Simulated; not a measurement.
# Pb2Br2F2, PBE: a self-consistent calculation at fixed positions

Program: an electronic-structure code (development build), plane waves with its own PAW datasets. The cell is strained, with displaced atoms. It was generated, and needn't be a real material.

## Input

Lengths are in Å, energies in eV and positions fractional. Keys for the starting density, mixing and convergence are left out.

```yaml
crystal:
  lattice:
    - [4.218426, 0.039095, -0.071242]
    - [0.039095, 4.394223, -0.139509]
    - [-0.129361, -0.253319, 7.379351]
  atoms:
    - { symbol: Pb, position: [0.007605, 0.535772, 0.190714] }
    - { symbol: Pb, position: [0.50166, 0.961022, 0.801696] }
    - { symbol: Br, position: [0.987881, 0.578167, 0.638216] }
    - { symbol: Br, position: [0.519146, 0.996161, 0.351156] }
    - { symbol: F, position: [0.540193, 0.515978, 0.005113] }
    - { symbol: F, position: [0.019323, 0.042821, 0.98939] }
kpoints:
  mp_grid: { grid: [4, 4, 3], shift: [0.5, 0.0, 0.5] }
magnetization:
  spin_polarized: false
scf:
  occupations: { method: fermi_dirac, width: 0.0182 }
  lower_state_search: "off"
hamiltonian:
  pseudopotentials: { kind: paw }
  xc: pbe
basis:
  ecutwfc: 420
```

## Result

- Free energy: -30999.9971 eV per cell, -5166.6662 eV per atom (its zero depends on the PAW datasets)
- Energy extrapolated to zero smearing: -30999.9971 eV per cell
- Valence electrons: 56
- k-points at the start of the run: 24
- Spin: not polarised

Electrons near each atom are the smooth valence density's integral over a sphere (radii in Å: Pb 1.40, Br 1.40, F 0.96). The spheres may overlap, only waves up to 11 Å⁻¹ are summed, and the values aren't ionic charges.

| Atom | Electrons |
|---|---|
| Pb 1 | 11.74 |
| Pb 2 | 11.77 |
| Br 3 | 6.10 |
| Br 4 | 6.08 |
| F 5 | 6.67 |
| F 6 | 6.67 |

Long-wave Fourier components of the smooth valence density, as its integral over the cell times exp(-iG·r), in electrons:

| h k l | d, Å | Re | Im |
|---|---|---|---|
| 0 0 1 | 7.364 | 14.3 | 0.17 |
| 0 1 0 | 4.386 | 0.37 | 5.89 |
| 1 0 0 | 4.216 | 0.16 | 1.31 |
| 0 1 -1 | 3.882 | 0.77 | -12.2 |
| 1 0 -1 | 3.713 | 0.57 | 10.1 |
| 0 0 2 | 3.682 | -3.49 | -0.33 |
| 0 1 1 | 3.664 | -2.06 | 10.1 |
| 1 0 1 | 3.607 | 0.06 | -9.63 |
| 1 1 0 | 3.065 | -10.0 | -2.23 |
| 1 -1 0 | 3.015 | -8.99 | -0.61 |
| 0 1 -2 | 2.916 | -2.50 | -18.7 |
| 1 1 -1 | 2.903 | 5.67 | -4.87 |
| 1 0 -2 | 2.821 | 1.05 | 13.6 |
| 1 -1 1 | 2.811 | 7.19 | 1.30 |

This state isn't known to be the ground state.
